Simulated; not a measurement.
# Ca2Al2F10, a composed functional: a self-consistent calculation at fixed positions

Program: an electronic-structure code (development build), plane waves with its own PAW datasets. The cell is a slab in vacuum. It was generated, and needn't be a real material.

## Input

Lengths are in Å, energies in eV and positions fractional. Keys for the starting density, mixing and convergence are left out.

```yaml
crystal:
  lattice:
    - [5.436897, 0.0, 0.0]
    - [2.522792, -6.886286, 0.0]
    - [0.0, 0.0, 13.998543]
  atoms:
    - { symbol: Ca, position: [0.670891, 0.815789, 0.163509] }
    - { symbol: Ca, position: [0.578287, 0.355381, 0.195622] }
    - { symbol: Al, position: [0.019691, 0.987149, 0.003928] }
    - { symbol: Al, position: [0.970932, 0.519332, 0.019198] }
    - { symbol: F, position: [0.924596, 0.752117, 0.023864] }
    - { symbol: F, position: [0.289076, 0.386611, 0.351583] }
    - { symbol: F, position: [0.808136, 0.058762, 0.103452] }
    - { symbol: F, position: [0.744706, 0.535313, 0.107473] }
    - { symbol: F, position: [0.425138, 0.104171, 0.26113] }
    - { symbol: F, position: [0.444582, 0.673558, 0.269982] }
    - { symbol: F, position: [0.917816, 0.23015, 0.29578] }
    - { symbol: F, position: [0.286013, 0.421993, 0.097791] }
    - { symbol: F, position: [0.272151, 0.946563, 0.08005] }
    - { symbol: F, position: [0.989116, 0.740882, 0.281284] }
kpoints:
  mp_grid: { grid: [4, 3, 1], shift: [0.0, 0.0, 0.0] }
magnetization:
  spin_polarized: false
scf:
  occupations: { method: methfessel_paxton, width: 0.041 }
  lower_state_search: "off"
hamiltonian:
  pseudopotentials: { kind: paw }
  xc: { exchange: { rpbe: 0.18, b88: 0.82 }, correlation: lyp }
basis:
  ecutwfc: 420
```

## Result

- Free energy: -12840.8488 eV per cell, -917.2035 eV per atom (its zero depends on the PAW datasets)
- Energy extrapolated to zero smearing: -12840.8470 eV per cell
- Valence electrons: 96
- k-points at the start of the run: 7
- Spin: not polarised

Electrons near each atom are the smooth valence density's integral over a sphere (radii in Å: Ca 1.40, Al 1.40, F 0.96). The spheres may overlap, only waves up to 11 Å⁻¹ are summed, and the values aren't ionic charges.

| Atom | Electrons |
|---|---|
| Ca 1 | 8.58 |
| Ca 2 | 8.62 |
| Al 3 | 3.30 |
| Al 4 | 3.71 |
| F 5 | 6.84 |
| F 6 | 6.36 |
| F 7 | 6.78 |
| F 8 | 6.83 |
| F 9 | 6.52 |
| F 10 | 6.55 |
| F 11 | 6.49 |
| F 12 | 6.73 |
| F 13 | 6.77 |
| F 14 | 6.48 |

Long-wave Fourier components of the smooth valence density, as the integral over the cell of the density times exp(-iG·r), in electrons:

| h k l | d, Å | Re | Im |
|---|---|---|---|
| 0 0 1 | 13.998 | 33.7 | -67.6 |
| 0 0 2 | 6.999 | -18.3 | -25.1 |
| 0 1 0 | 6.886 | -3.85 | 3.58 |
| 0 1 1 | 6.179 | 2.25 | 13.8 |
| 0 1 -1 | 6.179 | 4.94 | 5.66 |
| 1 0 0 | 5.105 | -3.36 | 5.29 |
| 1 1 0 | 5.007 | -2.13 | 10.0 |
| 0 1 2 | 4.909 | 9.34 | 3.10 |
| 0 1 -2 | 4.909 | -3.80 | 9.71 |
| 1 0 1 | 4.796 | 6.79 | 19.3 |
| 1 0 -1 | 4.796 | -0.61 | 0.17 |
| 1 1 1 | 4.715 | 3.87 | 1.82 |
| 1 1 -1 | 4.715 | -6.83 | 1.89 |
| 0 0 3 | 4.666 | 6.04 | -4.64 |

This state isn't known to be the ground state.
